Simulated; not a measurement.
# Si2LuPt2, HSE06 with spin-orbit coupling: a self-consistent calculation at fixed positions

Program: an electronic-structure code (development build), plane waves with its own PAW datasets. The cell is strained, with displaced atoms. It was generated, and needn't be a real material.

## Input

Lengths are in Å, energies in eV and positions fractional. Keys for the starting density, mixing and convergence are left out.

```yaml
crystal:
  lattice:
    - [-0.021241, 4.10674, 0.014537]
    - [4.112749, -0.021241, -0.009436]
    - [2.057204, 2.025109, -5.009505]
  atoms:
    - { symbol: Si, position: [0.396153, 0.388508, 0.259603] }
    - { symbol: Si, position: [0.591541, 0.66834, 0.764185] }
    - { symbol: Lu, position: [0.00692, 0.02567, 0.990042] }
    - { symbol: Pt, position: [0.688871, 0.226361, 0.529584] }
    - { symbol: Pt, position: [0.276502, 0.742897, 0.461794] }
kpoints:
  mp_grid: { grid: [3, 3, 2], shift: [0, 0, 0] }
magnetization:
  noncollinear: true
  spin_orbit: true
scf:
  occupations: { method: cold, width: 0.0642 }
hamiltonian:
  pseudopotentials: { kind: paw_fr }
  xc: hse06
basis:
  ecutwfc: 420
```

## Result

The hybrid ran on the mesh above. Its free energy and density were then corrected to a 5×5×4 mesh, by adding the change that a PBE run showed between the two meshes.

- Free energy: -41083.9788 eV per cell, -8216.7958 eV per atom (its zero depends on the PAW datasets)
- Valence electrons: 69
- k-points at the start of the run: 10
- Spin: spinor wavefunctions, with every site's spin moment under 0.01 μB

Electrons near each atom are the smooth valence density's integral over a sphere (radii in Å: Si 1.40, Lu 1.40, Pt 1.40). The spheres may overlap, only waves up to 11 Å⁻¹ are summed, and the values aren't ionic charges.

| Atom | Electrons |
|---|---|
| Si 1 | 4.33 |
| Si 2 | 3.99 |
| Lu 3 | 22.75 |
| Pt 4 | 17.49 |
| Pt 5 | 17.43 |

Long-wave Fourier components of the smooth valence density, as its integral over the cell times exp(-iG·r), in electrons:

| h k l | d, Å | Re | Im |
|---|---|---|---|
| 0 0 1 | 5.012 | -7.70 | 0.53 |
| 0 1 1 | 3.811 | 20.7 | -0.67 |
| 1 0 0 | 3.809 | 9.21 | -1.75 |
| 0 1 0 | 3.799 | 18.1 | -2.55 |
| 1 0 1 | 3.791 | 18.7 | 0.66 |
| 1 -1 0 | 2.921 | -2.13 | 2.19 |
| 1 1 1 | 2.891 | -1.91 | -7.72 |
| 1 0 -1 | 2.601 | 25.0 | -0.87 |
| 0 1 2 | 2.599 | 9.51 | -1.90 |
| 0 1 -1 | 2.587 | 11.2 | -3.93 |
| 1 0 2 | 2.583 | 19.3 | 1.62 |
| 1 -1 -1 | 2.533 | 32.0 | 0.66 |
| 1 -1 1 | 2.515 | 32.6 | 3.35 |
| 1 1 0 | 2.506 | 31.5 | 0.44 |

This state isn't known to be the ground state.
